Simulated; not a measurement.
# Sb2Cs2S4, RPBE: a self-consistent calculation at fixed positions

Program: an electronic-structure code (development build), plane waves with its own PAW datasets. The cell is a known structure type with other elements put in, at an estimated volume. It was generated, and needn't be a real material.

## Input

Lengths are in Å, energies in eV and positions fractional. Keys for the starting density, mixing and convergence are left out.

```yaml
crystal:
  lattice:
    - [3.826122, 6.29291, 0.0]
    - [3.826122, -6.29291, 0.0]
    - [2.376924, 0.0, -5.599675]
  atoms:
    - { symbol: Sb, position: [0.9967, 0.0033, 0.75] }
    - { symbol: Sb, position: [0.0033, 0.9967, 0.25] }
    - { symbol: Cs, position: [0.3547, 0.6453, 0.75] }
    - { symbol: Cs, position: [0.6453, 0.3547, 0.25] }
    - { symbol: S, position: [0.28, 0.08, 0.908] }
    - { symbol: S, position: [0.92, 0.72, 0.592] }
    - { symbol: S, position: [0.72, 0.92, 0.092] }
    - { symbol: S, position: [0.08, 0.28, 0.408] }
kpoints:
  mp_grid: { grid: [3, 3, 3], shift: [0.0, 0.0, 0.5] }
magnetization:
  spin_polarized: false
scf:
  occupations: { method: fermi_dirac, width: 0.0126 }
  lower_state_search: "off"
hamiltonian:
  pseudopotentials: { kind: paw }
  xc: rpbe
basis:
  ecutwfc: 420
```

## Result

- Free energy: -27969.1812 eV per cell, -3496.1476 eV per atom (its zero depends on the PAW datasets)
- Energy extrapolated to zero smearing: -27969.1812 eV per cell
- Valence electrons: 72
- k-points at the start of the run: 10
- Spin: not polarised

Electrons near each atom are the smooth valence density's integral over a sphere (radii in Å: Sb 1.40, Cs 1.40, S 1.32). The spheres may overlap, only waves up to 11 Å⁻¹ are summed, and the values aren't ionic charges.

| Atom | Electrons |
|---|---|
| Sb 1 | 13.54 |
| Sb 2 | 13.54 |
| Cs 3 | 6.70 |
| Cs 4 | 6.70 |
| S 5 | 5.53 |
| S 6 | 5.53 |
| S 7 | 5.53 |
| S 8 | 5.53 |

Long-wave Fourier components of the smooth valence density, as the integral over the cell of the density times exp(-iG·r), in electrons:

| h k l | d, Å | Re | Im |
|---|---|---|---|
| 1 -1 0 | 6.293 | 28.6 | 0.00 |
| 1 0 0 | 6.147 | 24.4 | 0.00 |
| 0 1 0 | 6.147 | 24.4 | 0.00 |
| 0 1 1 | 5.093 | -2.96 | 0.00 |
| 1 0 1 | 5.093 | 2.96 | 0.00 |
| 1 -1 -1 | 4.183 | 1.91 | 0.00 |
| 1 -1 1 | 4.183 | -1.91 | 0.00 |
| 2 -1 0 | 3.604 | 25.8 | 0.00 |
| 1 -2 0 | 3.604 | 25.8 | 0.00 |
| 1 0 -1 | 3.577 | -14.1 | 0.00 |
| 0 1 -1 | 3.577 | 14.1 | 0.00 |
| 1 1 0 | 3.522 | 19.2 | 0.00 |
| 1 -2 -1 | 3.351 | 4.64 | 0.00 |
| 2 -1 1 | 3.351 | -4.64 | 0.00 |

This state isn't known to be the ground state.
